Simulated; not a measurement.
# Er2In2, PBE: a self-consistent calculation at fixed positions

Program: an electronic-structure code (development build), plane waves with its own PAW datasets. The cell is a known structure type with other elements put in, at an estimated volume. It was generated, and needn't be a real material.

## Input

Lengths are in Å, energies in eV and positions fractional. Keys for the starting density, mixing and convergence are left out.

```yaml
crystal:
  lattice:
    - [3.0127141, 3.0127141, 6.02542821]
    - [-3.0127141, 3.0127141, 0.0]
    - [3.0127141, 3.0127141, 0.0]
  atoms:
    - { symbol: Er, position: [0.0, 0.0, 0.0], spin: 3.0 }
    - { symbol: Er, position: [0.5, 0.5, 0.0], spin: 3.0 }
    - { symbol: In, position: [0.0, 0.5, 0.5] }
    - { symbol: In, position: [0.5, 0.0, 0.5] }
kpoints:
  mp_grid: { grid: [3, 4, 5], shift: [0.5, 0.5, 0.5] }
magnetization:
  spin_polarized: true
scf:
  occupations: { method: gaussian, width: 0.0714 }
hamiltonian:
  pseudopotentials: { kind: paw }
  xc: pbe
basis:
  ecutwfc: 420
```

## Result

- Free energy: -35369.9502 eV per cell, -8842.4876 eV per atom (its zero depends on the PAW datasets)
- Energy extrapolated to zero smearing: -35369.9349 eV per cell
- Valence electrons: 70
- k-points at the start of the run: 16
- Spin: collinear
- Total spin moment of the cell: about 4.4 μB

Electrons near each atom are the smooth valence density's integral over a sphere (radii in Å: Er 1.40, In 1.40). The spheres may overlap, only waves up to 11 Å⁻¹ are summed, and the values aren't ionic charges. The spin moments are the program's own, from other spheres that don't overlap.

| Atom | Electrons | Spin moment, μB |
|---|---|---|
| Er 1 | 19.95 | 2.45 |
| Er 2 | 19.95 | 2.45 |
| In 3 | 11.63 | -0.09 |
| In 4 | 11.63 | -0.09 |

Long-wave Fourier components of the smooth valence density, as its integral over the cell times exp(-iG·r), in electrons:

| h k l | d, Å | Re | Im |
|---|---|---|---|
| 0 0 1 | 3.479 | 14.5 | 0.00 |
| 1 1 0 | 3.479 | 14.5 | 0.00 |
| 1 -1 0 | 3.479 | 14.5 | 0.00 |
| 2 0 1 | 3.479 | 14.5 | 0.00 |
| 2 0 0 | 3.013 | 44.0 | 0.00 |
| 1 1 1 | 3.013 | 44.0 | 0.00 |
| 1 -1 1 | 3.013 | 44.0 | 0.00 |
| 3 1 1 | 2.130 | 32.3 | 0.00 |
| 3 -1 1 | 2.130 | 32.3 | 0.00 |
| 1 1 -1 | 2.130 | 32.3 | 0.00 |
| 1 -1 -1 | 2.130 | 32.3 | 0.00 |
| 0 2 0 | 2.130 | 32.3 | 0.00 |
| 2 0 2 | 2.130 | 32.3 | 0.00 |
| 2 0 -1 | 1.817 | 10.1 | 0.00 |

This state isn't known to be the ground state. An open f shell has many self-consistent states, and a run often ends in a higher one.
